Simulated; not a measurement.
# Zn7Se8, PBE: a self-consistent calculation at fixed positions

Program: an electronic-structure code (development build), plane waves with its own PAW datasets. The cell is a crystal's, with a point defect. It was generated, and needn't be a real material.

## Input

Lengths are in Å, energies in eV and positions fractional. Keys for the starting density, mixing and convergence are left out.

```yaml
crystal:
  lattice:
    - [0.0, 5.73809941, 5.73809941]
    - [5.73809941, 0.0, 5.73809941]
    - [5.73809941, 5.73809941, 0.0]
  atoms:
    - { symbol: Zn, position: [0.0, 0.0, 0.5] }
    - { symbol: Zn, position: [0.0, 0.5, 0.0] }
    - { symbol: Zn, position: [0.0, 0.5, 0.5] }
    - { symbol: Zn, position: [0.5, 0.0, 0.0] }
    - { symbol: Zn, position: [0.5, 0.0, 0.5] }
    - { symbol: Zn, position: [0.5, 0.5, 0.0] }
    - { symbol: Zn, position: [0.5, 0.5, 0.5] }
    - { symbol: Se, position: [0.130643062, 0.130643062, 0.130643062], spin: 0.5 }
    - { symbol: Se, position: [0.130643062, 0.130643062, 0.608070815], spin: 0.5 }
    - { symbol: Se, position: [0.130643062, 0.608070815, 0.130643062], spin: 0.5 }
    - { symbol: Se, position: [0.125, 0.625, 0.625] }
    - { symbol: Se, position: [0.608070815, 0.130643062, 0.130643062], spin: 0.5 }
    - { symbol: Se, position: [0.625, 0.125, 0.625] }
    - { symbol: Se, position: [0.625, 0.625, 0.125] }
    - { symbol: Se, position: [0.625, 0.625, 0.625] }
kpoints:
  mp_grid: { grid: [3, 3, 3], shift: [0.0, 0.0, 0.0] }
magnetization:
  spin_polarized: true
scf:
  occupations: { method: gaussian, width: 0.0176 }
hamiltonian:
  pseudopotentials: { kind: paw }
  xc: pbe
basis:
  ecutwfc: 420
```

## Result

- Free energy: -66993.9091 eV per cell, -4466.2606 eV per atom (its zero depends on the PAW datasets)
- Energy extrapolated to zero smearing: -66993.9076 eV per cell
- Valence electrons: 212
- k-points at the start of the run: 4
- Spin: collinear

Electrons near each atom are the smooth valence density's integral over a sphere (radii in Å: Zn 1.40, Se 1.40). The spheres may overlap, only waves up to 11 Å⁻¹ are summed, and the values aren't ionic charges. The spin moments are the program's own, from other spheres that don't overlap.

| Atom | Electrons | Spin moment, μB |
|---|---|---|
| Zn 1 | 11.28 | 0.01 |
| Zn 2 | 11.28 | 0.01 |
| Zn 3 | 11.28 | 0.01 |
| Zn 4 | 11.28 | 0.01 |
| Zn 5 | 11.28 | 0.01 |
| Zn 6 | 11.28 | 0.01 |
| Zn 7 | 11.27 | 0.00 |
| Se 8 | 14.97 | 0.17 |
| Se 9 | 14.97 | 0.17 |
| Se 10 | 14.97 | 0.17 |
| Se 11 | 15.09 | 0.01 |
| Se 12 | 14.97 | 0.17 |
| Se 13 | 15.09 | 0.01 |
| Se 14 | 15.09 | 0.01 |
| Se 15 | 15.09 | 0.01 |

Long-wave Fourier components of the smooth valence density, as its integral over the cell times exp(-iG·r), in electrons:

| h k l | d, Å | Re | Im |
|---|---|---|---|
| 0 0 1 | 6.626 | -13.0 | -2.27 |
| 0 1 0 | 6.626 | -13.0 | -2.27 |
| 1 0 0 | 6.626 | -13.0 | -2.27 |
| 1 1 1 | 6.626 | -13.0 | 2.27 |
| 0 1 1 | 5.738 | -14.6 | 0.00 |
| 1 0 1 | 5.738 | -14.6 | 0.00 |
| 1 1 0 | 5.738 | -14.6 | 0.00 |
| 0 1 -1 | 4.057 | -9.26 | 0.00 |
| 1 0 -1 | 4.057 | -9.26 | 0.00 |
| 1 1 2 | 4.057 | -9.26 | 0.00 |
| 1 2 1 | 4.057 | -9.26 | 0.00 |
| 1 -1 0 | 4.057 | -9.26 | 0.00 |
| 2 1 1 | 4.057 | -9.26 | 0.00 |
| 0 1 2 | 3.460 | -9.32 | 0.89 |

This state isn't known to be the ground state.
